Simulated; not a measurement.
# Rb2BiCl6, a composed functional: a self-consistent calculation at fixed positions

Program: an electronic-structure code (development build), plane waves with its own PAW datasets. The cell is a known structure type with other elements put in, then strained and with its atoms displaced. It was generated, and needn't be a real material.

## Input

Lengths are in Å, energies in eV and positions fractional. Keys for the starting density, mixing and convergence are left out.

```yaml
crystal:
  lattice:
    - [-0.052581, 5.172801, 5.309019]
    - [5.31774, -0.056895, 5.313333]
    - [5.326306, 5.18568, -0.06546]
  atoms:
    - { symbol: Rb, position: [0.258523, 0.257206, 0.254308] }
    - { symbol: Rb, position: [0.737756, 0.757048, 0.74913] }
    - { symbol: Bi, position: [0.012736, 0.995385, 0.002828] }
    - { symbol: Cl, position: [0.771586, 0.229044, 0.243989] }
    - { symbol: Cl, position: [0.204116, 0.803635, 0.217461] }
    - { symbol: Cl, position: [0.224145, 0.768396, 0.768744] }
    - { symbol: Cl, position: [0.769955, 0.227998, 0.759065] }
    - { symbol: Cl, position: [0.218641, 0.241517, 0.770856] }
    - { symbol: Cl, position: [0.766625, 0.762279, 0.233113] }
kpoints:
  mp_grid: { grid: [3, 3, 3], shift: [0.0, 0.0, 0.5] }
magnetization:
  spin_polarized: false
scf:
  occupations: { method: cold, width: 0.1943 }
  lower_state_search: "off"
hamiltonian:
  pseudopotentials: { kind: paw }
  xc: { exchange: { pbe: 0.43, slater: 0.57 }, correlation: pbe }
basis:
  ecutwfc: 420
```

## Result

- Free energy: -24843.0275 eV per cell, -2760.3364 eV per atom (its zero depends on the PAW datasets)
- Energy extrapolated to zero smearing: -24843.0183 eV per cell
- Valence electrons: 75
- k-points at the start of the run: 14
- Spin: not polarised

Electrons near each atom are the smooth valence density's integral over a sphere (radii in Å: Rb 1.40, Bi 1.40, Cl 1.28). The spheres may overlap, only waves up to 11 Å⁻¹ are summed, and the values aren't ionic charges.

| Atom | Electrons |
|---|---|
| Rb 1 | 7.41 |
| Rb 2 | 7.41 |
| Bi 3 | 13.19 |
| Cl 4 | 6.18 |
| Cl 5 | 6.44 |
| Cl 6 | 6.20 |
| Cl 7 | 6.17 |
| Cl 8 | 6.22 |
| Cl 9 | 6.17 |

Long-wave Fourier components of the smooth valence density, as its integral over the cell times exp(-iG·r), in electrons:

| h k l | d, Å | Re | Im |
|---|---|---|---|
| 0 0 1 | 6.151 | 16.0 | -0.10 |
| 0 1 0 | 6.140 | 17.4 | -0.03 |
| 1 0 0 | 6.131 | 17.4 | -0.49 |
| 1 1 1 | 6.051 | 16.4 | -0.66 |
| 0 1 1 | 5.348 | 9.88 | 0.68 |
| 1 1 0 | 5.343 | 10.0 | -0.49 |
| 1 0 1 | 5.207 | 10.5 | -2.69 |
| 1 0 -1 | 3.802 | 11.5 | -1.29 |
| 1 2 1 | 3.758 | 11.0 | -1.70 |
| 0 1 -1 | 3.754 | 11.8 | 1.96 |
| 1 -1 0 | 3.747 | 12.2 | -1.41 |
| 1 1 2 | 3.715 | 11.2 | -1.91 |
| 2 1 1 | 3.705 | 11.4 | -3.53 |
| 1 1 -1 | 3.234 | 7.40 | -0.45 |

This state isn't known to be the ground state.
